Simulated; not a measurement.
# CoSiN2S4, BLYP: a self-consistent calculation at fixed positions

Program: an electronic-structure code (development build), plane waves with its own PAW datasets. The cell is a known structure type with other elements put in, then strained and with its atoms displaced. It was generated, and needn't be a real material.

## Input

Lengths are in Å, energies in eV and positions fractional. Keys for the starting density, mixing and convergence are left out.

```yaml
crystal:
  lattice:
    - [-0.031617, 5.058561, -0.084276]
    - [4.982977, -0.031617, -0.089322]
    - [2.563197, 2.596045, -4.956169]
  atoms:
    - { symbol: Co, position: [0.991386, 0.987845, 0.0108] }
    - { symbol: Si, position: [0.511182, 0.511905, 0.00466] }
    - { symbol: "N", position: [0.734835, 0.292932, 0.498275] }
    - { symbol: "N", position: [0.280738, 0.771433, 0.501074] }
    - { symbol: S, position: [0.400365, 0.386733, 0.774138] }
    - { symbol: S, position: [0.594869, 0.122906, 0.276637] }
    - { symbol: S, position: [0.841239, 0.839377, 0.753608] }
    - { symbol: S, position: [0.129809, 0.585985, 0.257995] }
kpoints:
  mp_grid: { grid: [4, 4, 4], shift: [0.5, 0.5, 0.5] }
magnetization:
  spin_polarized: false
scf:
  occupations: { method: methfessel_paxton, width: 0.0109 }
  lower_state_search: "off"
hamiltonian:
  pseudopotentials: { kind: paw }
  xc: blyp
basis:
  ecutwfc: 420
```

## Result

- Free energy: -10162.0377 eV per cell, -1270.2547 eV per atom (its zero depends on the PAW datasets)
- Energy extrapolated to zero smearing: -10162.0377 eV per cell
- Valence electrons: 55
- k-points at the start of the run: 32
- Spin: not polarised

Electrons near each atom are the smooth valence density's integral over a sphere (radii in Å: Co 1.39, Si 1.40, N 1.02, S 1.32). The spheres may overlap, only waves up to 11 Å⁻¹ are summed, and the values aren't ionic charges.

| Atom | Electrons |
|---|---|
| Co 1 | 16.69 |
| Si 2 | 4.92 |
| N 3 | 4.55 |
| N 4 | 4.56 |
| S 5 | 5.51 |
| S 6 | 5.58 |
| S 7 | 5.66 |
| S 8 | 5.56 |

Long-wave Fourier components of the smooth valence density, as its integral over the cell times exp(-iG·r), in electrons:

| h k l | d, Å | Re | Im |
|---|---|---|---|
| 0 0 1 | 4.865 | 8.73 | -1.00 |
| 1 0 1 | 4.550 | 11.9 | -1.07 |
| 0 1 1 | 4.500 | 10.7 | 0.07 |
| 1 0 0 | 4.425 | 9.65 | 1.37 |
| 0 1 0 | 4.370 | 10.4 | 1.57 |
| 1 -1 0 | 3.572 | 8.27 | -1.35 |
| 1 1 1 | 3.524 | 8.29 | 2.79 |
| 1 1 2 | 2.923 | 19.3 | -11.1 |
| 1 -1 -1 | 2.882 | 19.9 | -7.92 |
| 1 -1 1 | 2.877 | 20.7 | 9.17 |
| 1 1 0 | 2.789 | 17.5 | 8.65 |
| 1 0 2 | 2.773 | 11.0 | -2.11 |
| 0 1 2 | 2.764 | 12.4 | -1.01 |
| 1 0 -1 | 2.689 | 12.9 | 1.49 |

This state isn't known to be the ground state.
